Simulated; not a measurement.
# Hg4Rh8F16Os, PBE: a self-consistent calculation at fixed positions

Program: an electronic-structure code (development build), plane waves with its own PAW datasets. The cell is a crystal's, with a point defect. It was generated, and needn't be a real material.

## Input

Lengths are in Å, energies in eV and positions fractional. Keys for the starting density, mixing and convergence are left out.

```yaml
crystal:
  lattice:
    - [-4.545089, 0.244488, 4.885339]
    - [4.303333, -0.005842, 4.643583]
    - [-0.25033, 9.556891, 0.238645]
  atoms:
    - { symbol: Hg, position: [0.014681, 0.005587, 0.983733] }
    - { symbol: Hg, position: [0.496498, 0.507833, 0.488795] }
    - { symbol: Hg, position: [0.019407, 0.470829, 0.255203] }
    - { symbol: Hg, position: [0.499006, 0.995359, 0.761983] }
    - { symbol: Rh, position: [0.984654, 0.210766, 0.62656] }
    - { symbol: Rh, position: [0.51849, 0.7621, 0.128266] }
    - { symbol: Rh, position: [0.222256, 0.517488, 0.895318] }
    - { symbol: Rh, position: [0.74381, 0.046188, 0.384436] }
    - { symbol: Rh, position: [0.242479, 0.99491, 0.366411] }
    - { symbol: Rh, position: [0.765483, 0.495835, 0.895409] }
    - { symbol: Rh, position: [0.992481, 0.760387, 0.617262] }
    - { symbol: Rh, position: [0.507248, 0.260424, 0.11949] }
    - { symbol: F, position: [0.006098, 0.730908, 0.397919] }
    - { symbol: F, position: [0.513678, 0.269314, 0.882192] }
    - { symbol: F, position: [0.302293, 0.98794, 0.134228] }
    - { symbol: F, position: [0.799014, 0.469529, 0.659157] }
    - { symbol: F, position: [0.272517, 0.508088, 0.114537] }
    - { symbol: F, position: [0.806293, 0.03353, 0.610537] }
    - { symbol: F, position: [0.003933, 0.298506, 0.870795] }
    - { symbol: F, position: [0.509411, 0.798101, 0.352156] }
    - { symbol: F, position: [0.235639, 0.005147, 0.605483] }
    - { symbol: F, position: [0.716934, 0.52324, 0.118121] }
    - { symbol: F, position: [0.981938, 0.704475, 0.865198] }
    - { symbol: F, position: [0.519441, 0.183176, 0.378447] }
    - { symbol: F, position: [0.996523, 0.242094, 0.398484] }
    - { symbol: F, position: [0.467855, 0.705308, 0.919579] }
    - { symbol: F, position: [0.218237, 0.490486, 0.637044] }
    - { symbol: F, position: [0.727084, 0.018295, 0.155914] }
    - { symbol: Os, position: [0.916054, 0.17883, 0.195278] }
kpoints:
  mp_grid: { grid: [3, 3, 2], shift: [0.5, 0.5, 0.5] }
magnetization:
  spin_polarized: false
scf:
  occupations: { method: fermi_dirac }
  lower_state_search: "off"
hamiltonian:
  pseudopotentials: { kind: paw }
  xc: pbe
basis:
  ecutwfc: 420
```

## Result

- Free energy: -130747.5261 eV per cell, -4508.5354 eV per atom (its zero depends on the PAW datasets)
- Energy extrapolated to zero smearing: -130747.0354 eV per cell
- Valence electrons: 344
- k-points at the start of the run: 9
- Spin: not polarised

Electrons near each atom are the smooth valence density's integral over a sphere (radii in Å: Hg 1.40, Rh 1.40, F 0.96, Os 1.40). The spheres may overlap, only waves up to 11 Å⁻¹ are summed, and the values aren't ionic charges.

| Atom | Electrons |
|---|---|
| Hg 1 | 18.87 |
| Hg 2 | 18.53 |
| Hg 3 | 19.36 |
| Hg 4 | 18.57 |
| Rh 5 | 16.90 |
| Rh 6 | 16.44 |
| Rh 7 | 16.14 |
| Rh 8 | 17.18 |
| Rh 9 | 16.00 |
| Rh 10 | 16.21 |
| Rh 11 | 16.00 |
| Rh 12 | 16.05 |
| F 13 | 6.70 |
| F 14 | 6.69 |
| F 15 | 6.73 |
| F 16 | 6.68 |
| F 17 | 6.72 |
| F 18 | 6.91 |
| F 19 | 6.77 |
| F 20 | 6.71 |
| F 21 | 6.69 |
| F 22 | 6.75 |
| F 23 | 6.75 |
| F 24 | 6.91 |
| F 25 | 6.83 |
| F 26 | 6.69 |
| F 27 | 6.65 |
| F 28 | 6.97 |
| Os 29 | 16.34 |

Long-wave Fourier components of the smooth valence density, as its integral over the cell times exp(-iG·r), in electrons:

| h k l | d, Å | Re | Im |
|---|---|---|---|
| 0 0 1 | 9.538 | 8.22 | -17.6 |
| 1 0 0 | 6.641 | 17.1 | 7.99 |
| 0 1 0 | 6.314 | 8.21 | -19.2 |
| 1 0 1 | 5.646 | -8.98 | 12.8 |
| 0 1 -1 | 5.279 | -7.56 | 15.3 |
| 1 0 -1 | 5.273 | -17.8 | -13.1 |
| 0 1 1 | 5.251 | -31.4 | -13.3 |
| 0 0 2 | 4.769 | 0.88 | -0.31 |
| 1 1 0 | 4.755 | 13.7 | -11.2 |
| 1 -1 0 | 4.415 | -16.5 | 17.8 |
| 1 1 1 | 4.339 | -13.1 | -12.7 |
| 1 1 -1 | 4.177 | 4.27 | -0.60 |
| 1 -1 1 | 4.090 | 15.8 | 4.43 |
| 1 0 2 | 4.015 | -0.67 | -8.94 |

This state isn't known to be the ground state.
